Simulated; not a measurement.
# S2Ta, r2SCAN: a self-consistent calculation at fixed positions

Program: an electronic-structure code (development build), plane waves with its own PAW datasets. The cell is a known structure type with other elements put in, then strained and with its atoms displaced. It was generated, and needn't be a real material.

## Input

Lengths are in Å, energies in eV and positions fractional. Keys for the starting density, mixing and convergence are left out.

```yaml
crystal:
  lattice:
    - [3.229893, -0.011151, -0.001439]
    - [-1.624604, 2.849868, -0.014833]
    - [0.003758, -1.929649, 6.064819]
  atoms:
    - { symbol: S, position: [0.255713, 0.527983, 0.744749] }
    - { symbol: S, position: [0.710479, 0.488634, 0.233866] }
    - { symbol: Ta, position: [0.014367, 0.029726, 0.985071] }
kpoints:
  mp_grid: { grid: [6, 7, 3], shift: [0.0, 0.5, 0.5] }
magnetization:
  spin_polarized: false
scf:
  occupations: { method: gaussian, width: 0.0331 }
  lower_state_search: "off"
hamiltonian:
  pseudopotentials: { kind: paw }
  xc: r2scan
basis:
  ecutwfc: 500
```

## Result

- Free energy: -11759.0604 eV per cell, -3919.6868 eV per atom (its zero depends on the PAW datasets)
- Energy extrapolated to zero smearing: -11759.0598 eV per cell
- Valence electrons: 25
- k-points at the start of the run: 64
- Spin: not polarised

Electrons near each atom are the smooth valence density's integral over a sphere (radii in Å: S 1.32, Ta 1.40). The spheres may overlap, only waves up to 11 Å⁻¹ are summed, and the values aren't ionic charges.

| Atom | Electrons |
|---|---|
| S 1 | 5.66 |
| S 2 | 5.62 |
| Ta 3 | 11.63 |

Long-wave Fourier components of the smooth valence density, as the integral over the cell of the density times exp(-iG·r), in electrons:

| h k l | d, Å | Re | Im |
|---|---|---|---|
| 0 0 1 | 6.054 | 11.0 | 1.02 |
| 0 0 2 | 3.027 | 1.21 | 0.52 |
| 0 1 -1 | 2.815 | 6.27 | -1.75 |
| 1 -1 0 | 2.782 | 6.04 | 0.58 |
| 1 0 0 | 2.765 | 5.26 | -0.63 |
| 0 1 0 | 2.706 | 1.37 | -0.86 |
| 1 -1 1 | 2.694 | 1.44 | 0.12 |
| 1 0 -1 | 2.681 | 1.35 | -1.24 |
| 0 1 -2 | 2.422 | 7.84 | -2.41 |
| 1 -1 -1 | 2.389 | 7.96 | 0.30 |
| 1 0 1 | 2.377 | 7.72 | 0.54 |
| 1 -1 2 | 2.231 | 3.75 | 1.08 |
| 0 1 1 | 2.228 | 3.68 | -0.42 |
| 1 0 -2 | 2.225 | 4.15 | -1.19 |

This state isn't known to be the ground state.
